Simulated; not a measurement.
# C4O8, r2SCAN: a self-consistent calculation at fixed positions

Program: an electronic-structure code (development build), plane waves with its own PAW datasets. The cell is strained, with displaced atoms. It was generated, and needn't be a real material.

## Input

Lengths are in Å, energies in eV and positions fractional. Keys for the starting density, mixing and convergence are left out.

```yaml
crystal:
  lattice:
    - [5.79406196, 0.07256597, 0.08569501]
    - [0.07256597, 5.8605141, -0.04813657]
    - [0.08569501, -0.04813657, 5.49964559]
  atoms:
    - { symbol: C, position: [0.9952995, 0.0021925, 0.99893057] }
    - { symbol: C, position: [0.49897646, 0.00635533, 0.4990365] }
    - { symbol: C, position: [0.50179335, 0.50206968, 0.00498126] }
    - { symbol: C, position: [0.99766188, 0.51028095, 0.50805864] }
    - { symbol: O, position: [0.10552132, 0.11080036, 0.09521847] }
    - { symbol: O, position: [0.37809832, 0.89061516, 0.61930755] }
    - { symbol: O, position: [0.60985322, 0.3873245, 0.91103195] }
    - { symbol: O, position: [0.89843002, 0.60523456, 0.39488711] }
    - { symbol: O, position: [0.9012251, 0.88561963, 0.88483337] }
    - { symbol: O, position: [0.60079438, 0.11614078, 0.39391452] }
    - { symbol: O, position: [0.39336961, 0.60024234, 0.11916255] }
    - { symbol: O, position: [0.11322157, 0.39741031, 0.61763494] }
kpoints:
  mp_grid: { grid: [3, 3, 4], shift: [0.0, 0.5, 0.0] }
magnetization:
  spin_polarized: false
scf:
  occupations: { method: fermi_dirac, width: 0.0343 }
  lower_state_search: "off"
hamiltonian:
  pseudopotentials: { kind: paw }
  xc: r2scan
basis:
  ecutwfc: 500
```

## Result

- Free energy: -5544.9941 eV per cell, -462.0828 eV per atom (its zero depends on the PAW datasets)
- Energy extrapolated to zero smearing: -5544.9941 eV per cell
- Valence electrons: 64
- k-points at the start of the run: 19
- Spin: not polarised

Electrons near each atom are the smooth valence density's integral over a sphere (radii in Å: C 1.06, O 0.95). The spheres may overlap, only waves up to 11 Å⁻¹ are summed, and the values aren't ionic charges.

| Atom | Electrons |
|---|---|
| C 1 | 7.03 |
| C 2 | 6.53 |
| C 3 | 7.56 |
| C 4 | 7.04 |
| O 5 | 6.26 |
| O 6 | 6.00 |
| O 7 | 6.35 |
| O 8 | 6.34 |
| O 9 | 6.21 |
| O 10 | 6.26 |
| O 11 | 6.34 |
| O 12 | 6.13 |

Long-wave Fourier components of the smooth valence density, as its integral over the cell times exp(-iG·r), in electrons:

| h k l | d, Å | Re | Im |
|---|---|---|---|
| 0 1 0 | 5.859 | -0.70 | -0.27 |
| 1 0 0 | 5.791 | 0.46 | -0.92 |
| 0 0 1 | 5.497 | 0.65 | 0.54 |
| 1 1 0 | 4.171 | 0.65 | 0.81 |
| 1 -1 0 | 4.067 | -0.17 | -1.43 |
| 1 0 1 | 4.049 | 0.71 | 1.99 |
| 0 1 -1 | 4.044 | 0.68 | -1.91 |
| 0 1 1 | 3.974 | -0.43 | 0.36 |
| 1 0 -1 | 3.927 | -0.77 | -1.01 |
| 1 1 1 | 3.338 | 26.8 | -1.64 |
| 1 -1 1 | 3.324 | 26.8 | -0.03 |
| 1 1 -1 | 3.308 | 26.0 | -0.06 |
| 1 -1 -1 | 3.218 | 26.1 | 0.66 |
| 0 2 0 | 2.929 | 14.9 | -0.40 |

This state isn't known to be the ground state.
